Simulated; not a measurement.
# Hf2F7Na2, PBE: a self-consistent calculation at fixed positions

Program: an electronic-structure code (development build), plane waves with its own PAW datasets. The system is an isolated atom, molecule or cluster in a periodic box.

## Input

Lengths are in Å, energies in eV and positions fractional. Keys for the starting density, mixing and convergence are left out.

```yaml
crystal:
  lattice:
    - [17.902656, 0.0, 0.0]
    - [0.0, 17.902656, 0.0]
    - [0.0, 0.0, 17.902656]
  atoms:
    - { symbol: Hf, position: [0.415478314, 0.5, 0.678283045] }
    - { symbol: F, position: [0.595062811, 0.5, 0.547624755] }
    - { symbol: Hf, position: [0.5, 0.5, 0.5] }
    - { symbol: F, position: [0.551130939, 0.5, 0.398505247] }
    - { symbol: F, position: [0.509297685, 0.39222875, 0.471698138] }
    - { symbol: F, position: [0.509297685, 0.60777125, 0.471698138] }
    - { symbol: F, position: [0.457739157, 0.437373007, 0.589141523] }
    - { symbol: F, position: [0.457739157, 0.562626993, 0.589141523] }
    - { symbol: F, position: [0.399874069, 0.5, 0.45519285] }
    - { symbol: Na, position: [0.457739157, 0.314526468, 0.589141523] }
    - { symbol: Na, position: [0.457739157, 0.685473532, 0.589141523] }
kpoints:
  mp_grid: { grid: [1, 1, 1], shift: [0.0, 0.0, 0.0] }
magnetization:
  spin_polarized: true
scf:
  occupations: { method: fermi_dirac }
hamiltonian:
  pseudopotentials: { kind: paw }
  xc: pbe
basis:
  ecutwfc: 420
```

## Result

- Free energy: -40078.7137 eV per cell, -3643.5194 eV per atom (its zero depends on the PAW datasets)
- Energy extrapolated to zero smearing: -40078.6756 eV per cell
- Valence electrons: 119
- k-points at the start of the run: 1
- Spin: collinear
- Total spin moment of the cell: about 1.0 μB

Electrons near each atom are the smooth valence density's integral over a sphere (radii in Å: Hf 1.40, F 0.96, Na 1.40). The spheres may overlap, only waves up to 11 Å⁻¹ are summed, and the values aren't ionic charges. The spin moments are the program's own, from other spheres that don't overlap.

| Atom | Electrons | Spin moment, μB |
|---|---|---|
| Hf 1 | 23.77 | 0.34 |
| F 2 | 6.76 | 0.00 |
| Hf 3 | 24.81 | 0.00 |
| F 4 | 6.70 | 0.00 |
| F 5 | 6.72 | 0.00 |
| F 6 | 6.72 | 0.00 |
| F 7 | 6.78 | 0.01 |
| F 8 | 6.78 | 0.01 |
| F 9 | 6.73 | 0.00 |
| Na 10 | 8.13 | 0.00 |
| Na 11 | 8.13 | 0.00 |

Long-wave Fourier components of the smooth valence density, as its integral over the cell times exp(-iG·r), in electrons:

| h k l | d, Å | Re | Im |
|---|---|---|---|
| 0 0 1 | 17.903 | -96.3 | 32.4 |
| 0 1 0 | 17.903 | -103 | 0.00 |
| 1 0 0 | 17.903 | -110 | -18.0 |
| 0 1 1 | 12.659 | 83.0 | -26.8 |
| 0 1 -1 | 12.659 | 83.0 | 26.8 |
| 1 0 1 | 12.659 | 105 | -18.7 |
| 1 0 -1 | 12.659 | 75.2 | 38.4 |
| 1 1 0 | 12.659 | 95.1 | 15.1 |
| 1 -1 0 | 12.659 | 95.1 | 15.1 |
| 1 1 1 | 10.336 | -90.2 | 15.7 |
| 1 1 -1 | 10.336 | -64.1 | -30.7 |
| 1 -1 1 | 10.336 | -90.2 | 15.7 |
| 1 -1 -1 | 10.336 | -64.1 | -30.7 |
| 0 0 2 | 8.951 | 49.2 | -34.4 |

This state isn't known to be the ground state.
